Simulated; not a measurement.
# Cl2N2Ti2, PBE0: a self-consistent calculation at fixed positions

Program: an electronic-structure code (development build), plane waves with its own PAW datasets. The cell is strained, with displaced atoms. It was generated, and needn't be a real material.

## Input

Lengths are in Å, energies in eV and positions fractional. Keys for the starting density, mixing and convergence are left out.

```yaml
crystal:
  lattice:
    - [3.983917, -0.007803, 0.004255]
    - [-0.006457, 3.196351, 0.015682]
    - [0.008434, 0.03756, 7.924085]
  atoms:
    - { symbol: Cl, position: [0.998659, 0.97747, 0.313086] }
    - { symbol: Cl, position: [0.479262, 0.524456, 0.648933] }
    - { symbol: "N", position: [0.985588, 0.015229, 0.95395] }
    - { symbol: "N", position: [0.495921, 0.564754, 0.061663] }
    - { symbol: Ti, position: [0.002616, 0.448527, 0.100851], spin: 1.0 }
    - { symbol: Ti, position: [0.512345, 0.060385, 0.91701], spin: 1.0 }
kpoints:
  mp_grid: { grid: [3, 3, 1], shift: [0, 0, 0] }
magnetization:
  spin_polarized: true
scf:
  occupations: { method: methfessel_paxton, width: 0.052 }
hamiltonian:
  pseudopotentials: { kind: paw }
  xc: pbe0
basis:
  ecutwfc: 420
```

## Result

The hybrid ran on the mesh above. Its free energy and density were then corrected to a 5×6×3 mesh, by adding the change that a PBE run showed between the two meshes.

- Free energy: -7936.0124 eV per cell, -1322.6687 eV per atom (its zero depends on the PAW datasets)
- Valence electrons: 48
- k-points at the start of the run: 5
- Spin: collinear, with every site's spin moment under 0.01 μB

Electrons near each atom are the smooth valence density's integral over a sphere (radii in Å: Cl 1.28, N 1.02, Ti 1.40). The spheres may overlap, only waves up to 11 Å⁻¹ are summed, and the values aren't ionic charges.

| Atom | Electrons |
|---|---|
| Cl 1 | 6.34 |
| Cl 2 | 6.18 |
| N 3 | 5.12 |
| N 4 | 5.06 |
| Ti 5 | 11.85 |
| Ti 6 | 11.54 |

Long-wave Fourier components of the smooth valence density, as its integral over the cell times exp(-iG·r), in electrons:

| h k l | d, Å | Re | Im |
|---|---|---|---|
| 0 0 1 | 7.924 | 20.9 | -2.16 |
| 1 0 0 | 3.984 | 0.07 | 0.23 |
| 0 0 2 | 3.962 | 8.55 | -2.72 |
| 1 0 1 | 3.562 | 0.51 | -12.5 |
| 1 0 -1 | 3.556 | 0.60 | 14.5 |
| 0 1 0 | 3.196 | 0.10 | -2.99 |
| 0 1 1 | 2.974 | 1.93 | -0.29 |
| 0 1 -1 | 2.954 | 0.73 | -7.06 |
| 1 0 2 | 2.812 | -3.50 | -2.50 |
| 1 0 -2 | 2.806 | -1.10 | 3.62 |
| 0 0 3 | 2.641 | 6.75 | 1.88 |
| 0 1 2 | 2.499 | 1.80 | 16.4 |
| 1 -1 0 | 2.498 | -1.01 | 2.42 |
| 1 1 0 | 2.488 | -0.54 | 0.04 |

This state isn't known to be the ground state. A hybrid can settle in a wrong state on a partly filled d or f shell, so these values are doubtful.
